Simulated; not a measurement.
# Ga10Mn4, PBE: a self-consistent calculation at fixed positions

Program: an electronic-structure code (development build), plane waves with its own PAW datasets. The cell matches entry 4107348 of the Crystallography Open Database, at 0.983 times its volume per atom.

## Input

Lengths are in Å, energies in eV and positions fractional. Keys for the starting density, mixing and convergence are left out.

```yaml
crystal:
  lattice:
    - [8.808871, 0.0, 0.0]
    - [0.0, 8.808871, 0.0]
    - [0.0, 0.0, 2.694069]
  atoms:
    - { symbol: Ga, position: [0.5, 0.0, 0.0] }
    - { symbol: Ga, position: [0.0, 0.5, 0.0] }
    - { symbol: Ga, position: [0.2046, 0.0635, 0.0] }
    - { symbol: Ga, position: [0.9365, 0.2046, 0.0] }
    - { symbol: Ga, position: [0.7954, 0.9365, 0.0] }
    - { symbol: Ga, position: [0.0635, 0.7954, 0.0] }
    - { symbol: Ga, position: [0.7046, 0.4365, 0.0] }
    - { symbol: Ga, position: [0.4365, 0.2954, 0.0] }
    - { symbol: Ga, position: [0.2954, 0.5635, 0.0] }
    - { symbol: Ga, position: [0.5635, 0.7046, 0.0] }
    - { symbol: Mn, position: [0.6782, 0.1782, 0.5] }
    - { symbol: Mn, position: [0.8218, 0.6782, 0.5] }
    - { symbol: Mn, position: [0.3218, 0.8218, 0.5] }
    - { symbol: Mn, position: [0.1782, 0.3218, 0.5] }
kpoints:
  mp_grid: { grid: [2, 2, 7], shift: [0.5, 0.5, 0.5] }
magnetization:
  spin_polarized: false
scf:
  occupations: { method: fermi_dirac }
  lower_state_search: "off"
hamiltonian:
  pseudopotentials: { kind: paw }
  xc: pbe
basis:
  ecutwfc: 420
```

## Result

- Free energy: -53425.8353 eV per cell, -3816.1311 eV per atom (its zero depends on the PAW datasets)
- Energy extrapolated to zero smearing: -53425.5640 eV per cell
- Valence electrons: 190
- k-points at the start of the run: 4
- Spin: not polarised

Electrons near each atom are the smooth valence density's integral over a sphere (radii in Å: Ga 1.40, Mn 1.40). The spheres may overlap, only waves up to 11 Å⁻¹ are summed, and the values aren't ionic charges.

| Atom | Electrons |
|---|---|
| Ga 1 | 12.31 |
| Ga 2 | 12.31 |
| Ga 3 | 12.20 |
| Ga 4 | 12.20 |
| Ga 5 | 12.20 |
| Ga 6 | 12.20 |
| Ga 7 | 12.20 |
| Ga 8 | 12.20 |
| Ga 9 | 12.20 |
| Ga 10 | 12.20 |
| Mn 11 | 14.69 |
| Mn 12 | 14.69 |
| Mn 13 | 14.69 |
| Mn 14 | 14.69 |

Long-wave Fourier components of the smooth valence density, as its integral over the cell times exp(-iG·r), in electrons:

| h k l | d, Å | Re | Im |
|---|---|---|---|
| 1 1 0 | 6.229 | -9.51 | 0.00 |
| 1 -1 0 | 6.229 | -9.51 | 0.00 |
| 0 2 0 | 4.404 | -15.7 | 0.00 |
| 2 0 0 | 4.404 | -15.7 | 0.00 |
| 1 2 0 | 3.939 | 14.2 | 0.00 |
| 1 -2 0 | 3.939 | -14.2 | 0.00 |
| 2 1 0 | 3.939 | -14.2 | 0.00 |
| 2 -1 0 | 3.939 | 14.2 | 0.00 |
| 2 2 0 | 3.114 | -8.55 | 0.00 |
| 2 -2 0 | 3.114 | -8.55 | 0.00 |
| 1 3 0 | 2.786 | -21.1 | 0.00 |
| 1 -3 0 | 2.786 | -21.1 | 0.00 |
| 3 1 0 | 2.786 | -21.1 | 0.00 |
| 3 -1 0 | 2.786 | -21.1 | 0.00 |

This state isn't known to be the ground state.
